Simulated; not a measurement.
# SCu, r2SCAN: a self-consistent calculation at fixed positions

Program: an electronic-structure code (development build), plane waves with its own PAW datasets. The cell is a known structure type with other elements put in, at an estimated volume. It was generated, and needn't be a real material.

## Input

Lengths are in Å, energies in eV and positions fractional. Keys for the starting density, mixing and convergence are left out.

```yaml
crystal:
  lattice:
    - [0.0, 2.64371828, 2.64371828]
    - [2.64371828, 0.0, 2.64371828]
    - [2.64371828, 2.64371828, 0.0]
  atoms:
    - { symbol: S, position: [0.25, 0.25, 0.25] }
    - { symbol: Cu, position: [0.0, 0.0, 0.0] }
kpoints:
  mp_grid: { grid: [6, 6, 6], shift: [0.0, 0.0, 0.0] }
magnetization:
  spin_polarized: false
scf:
  occupations: { method: fermi_dirac }
  lower_state_search: "off"
hamiltonian:
  pseudopotentials: { kind: paw }
  xc: r2scan
basis:
  ecutwfc: 500
```

## Result

- Free energy: -7537.5859 eV per cell, -3768.7930 eV per atom (its zero depends on the PAW datasets)
- Energy extrapolated to zero smearing: -7537.5550 eV per cell
- Valence electrons: 25
- k-points at the start of the run: 16
- Spin: not polarised

Electrons near each atom are the smooth valence density's integral over a sphere (radii in Å: S 1.32, Cu 1.40). The spheres may overlap, only waves up to 11 Å⁻¹ are summed, and the values aren't ionic charges.

| Atom | Electrons |
|---|---|
| S 1 | 5.37 |
| Cu 2 | 18.78 |

Long-wave Fourier components of the smooth valence density, as its integral over the cell times exp(-iG·r), in electrons:

| h k l | d, Å | Re | Im |
|---|---|---|---|
| 0 0 1 | 3.053 | 14.6 | -2.67 |
| 0 1 0 | 3.053 | 14.6 | -2.67 |
| 1 0 0 | 3.053 | 14.6 | -2.67 |
| 1 1 1 | 3.053 | 14.6 | 2.67 |
| 0 1 1 | 2.644 | 11.6 | 0.00 |
| 1 0 1 | 2.644 | 11.6 | 0.00 |
| 1 1 0 | 2.644 | 11.6 | 0.00 |
| 0 1 -1 | 1.869 | 11.3 | 0.00 |
| 1 0 -1 | 1.869 | 11.3 | 0.00 |
| 1 1 2 | 1.869 | 11.3 | 0.00 |
| 1 -1 0 | 1.869 | 11.3 | 0.00 |
| 1 2 1 | 1.869 | 11.3 | 0.00 |
| 2 1 1 | 1.869 | 11.3 | 0.00 |
| 0 1 2 | 1.594 | 9.21 | 0.06 |

This state isn't known to be the ground state.
